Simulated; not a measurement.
# Ta2O9SrBa3, r2SCAN: a self-consistent calculation at fixed positions

Program: an electronic-structure code (development build), plane waves with its own PAW datasets. The cell matches entry 4124646 of the Crystallography Open Database, at 1.043 times its volume per atom.

## Input

Lengths are in Å, energies in eV and positions fractional. Keys for the starting density, mixing and convergence are left out.

```yaml
crystal:
  lattice:
    - [3.016613, 5.224926, 0.0]
    - [-3.016613, 5.224926, 0.0]
    - [0.0, 0.0, 7.574487]
  atoms:
    - { symbol: Ta, position: [0.3333, 0.3334, 0.1667] }
    - { symbol: Ta, position: [0.6667, 0.6666, 0.8333] }
    - { symbol: O, position: [0.1667, 0.6666, 0.3333] }
    - { symbol: O, position: [0.1667, 0.1667, 0.3333] }
    - { symbol: O, position: [0.6666, 0.1667, 0.3333] }
    - { symbol: O, position: [0.8333, 0.3334, 0.6667] }
    - { symbol: O, position: [0.3334, 0.8333, 0.6667] }
    - { symbol: O, position: [0.8333, 0.8333, 0.6667] }
    - { symbol: Sr, position: [0.0, 0.0, 0.5] }
    - { symbol: Ba, position: [0.0, 0.0, 0.0] }
    - { symbol: O, position: [0.5, 0.5, 0.0] }
    - { symbol: O, position: [0.0, 0.5, 0.0] }
    - { symbol: O, position: [0.5, 0.0, 0.0] }
    - { symbol: Ba, position: [0.3333, 0.3334, 0.6667] }
    - { symbol: Ba, position: [0.6667, 0.6666, 0.3333] }
kpoints:
  mp_grid: { grid: [4, 4, 3], shift: [0.0, 0.0, 0.0] }
magnetization:
  spin_polarized: false
scf:
  occupations: { method: fermi_dirac }
  lower_state_search: "off"
hamiltonian:
  pseudopotentials: { kind: paw }
  xc: r2scan
basis:
  ecutwfc: 500
```

## Result

- Free energy: -46474.1707 eV per cell, -3098.2780 eV per atom (its zero depends on the PAW datasets)
- Energy extrapolated to zero smearing: -46474.1707 eV per cell
- Valence electrons: 120
- k-points at the start of the run: 17
- Spin: not polarised

Electrons near each atom are the smooth valence density's integral over a sphere (radii in Å: Ta 1.40, O 0.95, Sr 1.40, Ba 1.40). The spheres may overlap, only waves up to 11 Å⁻¹ are summed, and the values aren't ionic charges.

| Atom | Electrons |
|---|---|
| Ta 1 | 10.98 |
| Ta 2 | 10.98 |
| O 3 | 5.67 |
| O 4 | 5.67 |
| O 5 | 5.67 |
| O 6 | 5.67 |
| O 7 | 5.67 |
| O 8 | 5.67 |
| Sr 9 | 8.86 |
| Ba 10 | 7.32 |
| O 11 | 5.69 |
| O 12 | 5.69 |
| O 13 | 5.69 |
| Ba 14 | 7.31 |
| Ba 15 | 7.31 |

Long-wave Fourier components of the smooth valence density, as its integral over the cell times exp(-iG·r), in electrons:

| h k l | d, Å | Re | Im |
|---|---|---|---|
| 0 0 1 | 7.574 | 2.39 | 0.00 |
| 0 1 0 | 5.225 | -2.22 | 0.00 |
| 1 1 0 | 5.225 | -2.20 | 0.00 |
| 1 0 0 | 5.225 | -2.20 | 0.00 |
| 0 1 1 | 4.301 | -23.4 | 0.00 |
| 0 1 -1 | 4.301 | 2.15 | 0.00 |
| 1 1 1 | 4.301 | 2.15 | 0.00 |
| 1 1 -1 | 4.301 | -23.4 | 0.00 |
| 1 0 1 | 4.301 | -23.4 | 0.00 |
| 1 0 -1 | 4.301 | 2.15 | 0.00 |
| 0 0 2 | 3.787 | -2.24 | 0.00 |
| 0 1 2 | 3.066 | -1.47 | 0.00 |
| 0 1 -2 | 3.066 | 14.7 | 0.00 |
| 1 0 2 | 3.066 | -1.48 | 0.00 |

This state isn't known to be the ground state.
